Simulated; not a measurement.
# Lu4Sn4Pd4, PBE: a self-consistent calculation at fixed positions

Program: an electronic-structure code (development build), plane waves with its own PAW datasets. The cell is a known structure type with other elements put in, then strained and with its atoms displaced. It was generated, and needn't be a real material.

## Input

Lengths are in Å, energies in eV and positions fractional. Keys for the starting density, mixing and convergence are left out.

```yaml
crystal:
  lattice:
    - [7.205396, -0.009603, -0.222978]
    - [-0.005747, 4.100082, 0.015069]
    - [-0.273982, 0.030938, 8.679814]
  atoms:
    - { symbol: Lu, position: [0.027242, 0.295266, 0.841475] }
    - { symbol: Lu, position: [0.477254, 0.714646, 0.323439] }
    - { symbol: Lu, position: [0.540265, 0.197746, 0.64476] }
    - { symbol: Lu, position: [0.003326, 0.778052, 0.178148] }
    - { symbol: Sn, position: [0.161836, 0.248663, 0.405221] }
    - { symbol: Sn, position: [0.338178, 0.754978, 0.914624] }
    - { symbol: Sn, position: [0.627797, 0.241623, 0.06559] }
    - { symbol: Sn, position: [0.867252, 0.748929, 0.602244] }
    - { symbol: Pd, position: [0.735153, 0.253193, 0.313872] }
    - { symbol: Pd, position: [0.748769, 0.764745, 0.866552] }
    - { symbol: Pd, position: [0.252997, 0.202218, 0.133649] }
    - { symbol: Pd, position: [0.229969, 0.736675, 0.65092] }
kpoints:
  mp_grid: { grid: [3, 5, 2], shift: [0.5, 0.0, 0.0] }
magnetization:
  spin_polarized: false
scf:
  occupations: { method: gaussian, width: 0.0793 }
  lower_state_search: "off"
hamiltonian:
  pseudopotentials: { kind: paw }
  xc: pbe
basis:
  ecutwfc: 420
```

## Result

- Free energy: -110923.2738 eV per cell, -9243.6061 eV per atom (its zero depends on the PAW datasets)
- Energy extrapolated to zero smearing: -110923.2554 eV per cell
- Valence electrons: 228
- k-points at the start of the run: 16
- Spin: not polarised

Electrons near each atom are the smooth valence density's integral over a sphere (radii in Å: Lu 1.40, Sn 1.40, Pd 1.40). The spheres may overlap, only waves up to 11 Å⁻¹ are summed, and the values aren't ionic charges.

| Atom | Electrons |
|---|---|
| Lu 1 | 22.94 |
| Lu 2 | 22.91 |
| Lu 3 | 22.80 |
| Lu 4 | 22.95 |
| Sn 5 | 12.43 |
| Sn 6 | 12.50 |
| Sn 7 | 12.58 |
| Sn 8 | 12.43 |
| Pd 9 | 17.59 |
| Pd 10 | 17.47 |
| Pd 11 | 17.61 |
| Pd 12 | 17.52 |

Long-wave Fourier components of the smooth valence density, as its integral over the cell times exp(-iG·r), in electrons:

| h k l | d, Å | Re | Im |
|---|---|---|---|
| 0 0 1 | 8.667 | 6.18 | -3.85 |
| 1 0 0 | 7.195 | 0.50 | -4.88 |
| 1 0 -1 | 5.714 | 22.2 | -6.36 |
| 1 0 1 | 5.373 | 16.0 | 4.79 |
| 0 0 2 | 4.333 | -37.1 | -2.97 |
| 0 1 0 | 4.100 | 4.84 | 1.63 |
| 1 0 -2 | 3.819 | 6.52 | -4.87 |
| 0 1 1 | 3.716 | 2.15 | -3.15 |
| 0 1 -1 | 3.696 | 1.00 | 0.35 |
| 1 0 2 | 3.614 | -19.1 | -1.53 |
| 2 0 0 | 3.597 | 9.25 | -16.5 |
| 1 -1 0 | 3.566 | -8.98 | -4.65 |
| 1 1 0 | 3.558 | 0.28 | 6.79 |
| 2 0 -1 | 3.398 | -4.23 | 4.37 |

This state isn't known to be the ground state.
